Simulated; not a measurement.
# PbGeSe4Li2, PBEsol: a self-consistent calculation at fixed positions

Program: an electronic-structure code (development build), plane waves with its own PAW datasets. The cell is a known structure type with other elements put in, then strained and with its atoms displaced. It was generated, and needn't be a real material.

## Input

Lengths are in Å, energies in eV and positions fractional. Keys for the starting density, mixing and convergence are left out.

```yaml
crystal:
  lattice:
    - [-3.285257, 3.270569, 3.95788]
    - [3.323737, -3.267108, 3.987314]
    - [3.334801, 3.316652, -3.954972]
  atoms:
    - { symbol: Pb, position: [0.952914, 0.944558, 0.963124] }
    - { symbol: Ge, position: [0.518066, 0.494925, 0.052479] }
    - { symbol: Se, position: [0.436796, 0.447092, 0.55703] }
    - { symbol: Se, position: [0.540448, 0.1311, 0.996352] }
    - { symbol: Se, position: [0.88185, 0.901191, 0.36373] }
    - { symbol: Se, position: [0.178939, 0.56309, 0.044811] }
    - { symbol: Li, position: [0.772897, 0.228463, 0.503095] }
    - { symbol: Li, position: [0.201985, 0.79193, 0.524937] }
kpoints:
  mp_grid: { grid: [4, 4, 4], shift: [0.0, 0.0, 0.0] }
magnetization:
  spin_polarized: false
scf:
  occupations: { method: methfessel_paxton, width: 0.2497 }
  lower_state_search: "off"
hamiltonian:
  pseudopotentials: { kind: paw }
  xc: pbesol
basis:
  ecutwfc: 420
```

## Result

- Free energy: -38114.9533 eV per cell, -4764.3692 eV per atom (its zero depends on the PAW datasets)
- Energy extrapolated to zero smearing: -38114.9534 eV per cell
- Valence electrons: 98
- k-points at the start of the run: 36
- Spin: not polarised

Electrons near each atom are the smooth valence density's integral over a sphere (radii in Å: Pb 1.40, Ge 1.40, Se 1.40, Li 1.40). The spheres may overlap, only waves up to 11 Å⁻¹ are summed, and the values aren't ionic charges.

| Atom | Electrons |
|---|---|
| Pb 1 | 11.88 |
| Ge 2 | 13.42 |
| Se 3 | 14.92 |
| Se 4 | 15.26 |
| Se 5 | 15.25 |
| Se 6 | 15.22 |
| Li 7 | 3.01 |
| Li 8 | 3.17 |

Long-wave Fourier components of the smooth valence density, as its integral over the cell times exp(-iG·r), in electrons:

| h k l | d, Å | Re | Im |
|---|---|---|---|
| 0 1 0 | 5.127 | -5.98 | 1.95 |
| 1 0 -1 | 5.079 | -9.88 | 2.45 |
| 1 0 0 | 5.073 | -10.5 | -0.49 |
| 0 1 -1 | 5.069 | -8.37 | 0.32 |
| 0 0 1 | 4.718 | 21.5 | -9.83 |
| 1 -1 0 | 4.648 | 23.1 | 1.39 |
| 1 1 -1 | 3.973 | -11.9 | 11.8 |
| 1 -1 -1 | 3.329 | -18.5 | 2.29 |
| 1 -1 1 | 3.293 | -12.7 | -5.76 |
| 1 1 0 | 3.050 | 24.3 | 42.7 |
| 0 2 -1 | 3.029 | 11.7 | -23.0 |
| 1 1 -2 | 3.028 | 19.9 | 33.3 |
| 2 0 -1 | 3.010 | 11.6 | -27.7 |
| 0 1 1 | 2.806 | 4.59 | -5.14 |

This state isn't known to be the ground state.
